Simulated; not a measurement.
# SbF6La, a composed functional: a self-consistent calculation at fixed positions

Program: an electronic-structure code (development build), plane waves with its own PAW datasets. The cell is a known structure type with other elements put in, then strained and with its atoms displaced. It was generated, and needn't be a real material.

## Input

Lengths are in Å, energies in eV and positions fractional. Keys for the starting density, mixing and convergence are left out.

```yaml
crystal:
  lattice:
    - [-0.000929, 4.064953, 4.172503]
    - [4.039009, -0.02551, 4.197084]
    - [4.05595, 4.106475, -0.042451]
  atoms:
    - { symbol: Sb, position: [0.998857, 0.000149, 0.003551] }
    - { symbol: F, position: [0.788654, 0.212199, 0.218787] }
    - { symbol: F, position: [0.207268, 0.78928, 0.226679] }
    - { symbol: F, position: [0.217159, 0.781426, 0.780734] }
    - { symbol: F, position: [0.784793, 0.216537, 0.775525] }
    - { symbol: F, position: [0.223553, 0.207244, 0.775779] }
    - { symbol: F, position: [0.77739, 0.786653, 0.215751] }
    - { symbol: La, position: [0.485861, 0.511449, 0.494623] }
kpoints:
  mp_grid: { grid: [4, 4, 4], shift: [0.0, 0.0, 0.5] }
magnetization:
  spin_polarized: false
scf:
  occupations: { method: fermi_dirac, width: 0.0438 }
  lower_state_search: "off"
hamiltonian:
  pseudopotentials: { kind: paw }
  xc: { exchange: r2scan, correlation: pbesol }
basis:
  ecutwfc: 500
```

## Result

- Free energy: -17650.6991 eV per cell, -2206.3374 eV per atom (its zero depends on the PAW datasets)
- Energy extrapolated to zero smearing: -17650.6845 eV per cell
- Valence electrons: 68
- k-points at the start of the run: 32
- Spin: not polarised

Electrons near each atom are the smooth valence density's integral over a sphere (radii in Å: Sb 1.40, F 0.96, La 1.40). The spheres may overlap, only waves up to 11 Å⁻¹ are summed, and the values aren't ionic charges.

| Atom | Electrons |
|---|---|
| Sb 1 | 15.91 |
| F 2 | 6.97 |
| F 3 | 6.95 |
| F 4 | 6.94 |
| F 5 | 6.90 |
| F 6 | 6.90 |
| F 7 | 6.89 |
| La 8 | 8.27 |

Long-wave Fourier components of the smooth valence density, as its integral over the cell times exp(-iG·r), in electrons:

| h k l | d, Å | Re | Im |
|---|---|---|---|
| 0 0 1 | 4.791 | 11.4 | -0.40 |
| 0 1 0 | 4.764 | 13.4 | 0.53 |
| 1 0 0 | 4.728 | 12.7 | -0.48 |
| 1 1 1 | 4.727 | 12.0 | -0.35 |
| 1 1 0 | 4.206 | 30.3 | 0.09 |
| 1 0 1 | 4.098 | 29.9 | 0.47 |
| 0 1 1 | 4.048 | 29.8 | -0.45 |
| 0 1 -1 | 2.959 | 3.52 | 0.14 |
| 1 0 -1 | 2.923 | 3.22 | 1.31 |
| 2 1 1 | 2.912 | 3.33 | -0.32 |
| 1 2 1 | 2.910 | 3.70 | -1.25 |
| 1 1 2 | 2.885 | 2.83 | 0.79 |
| 1 -1 0 | 2.874 | 3.66 | 0.41 |
| 1 1 -1 | 2.536 | 2.30 | 0.35 |

This state isn't known to be the ground state.
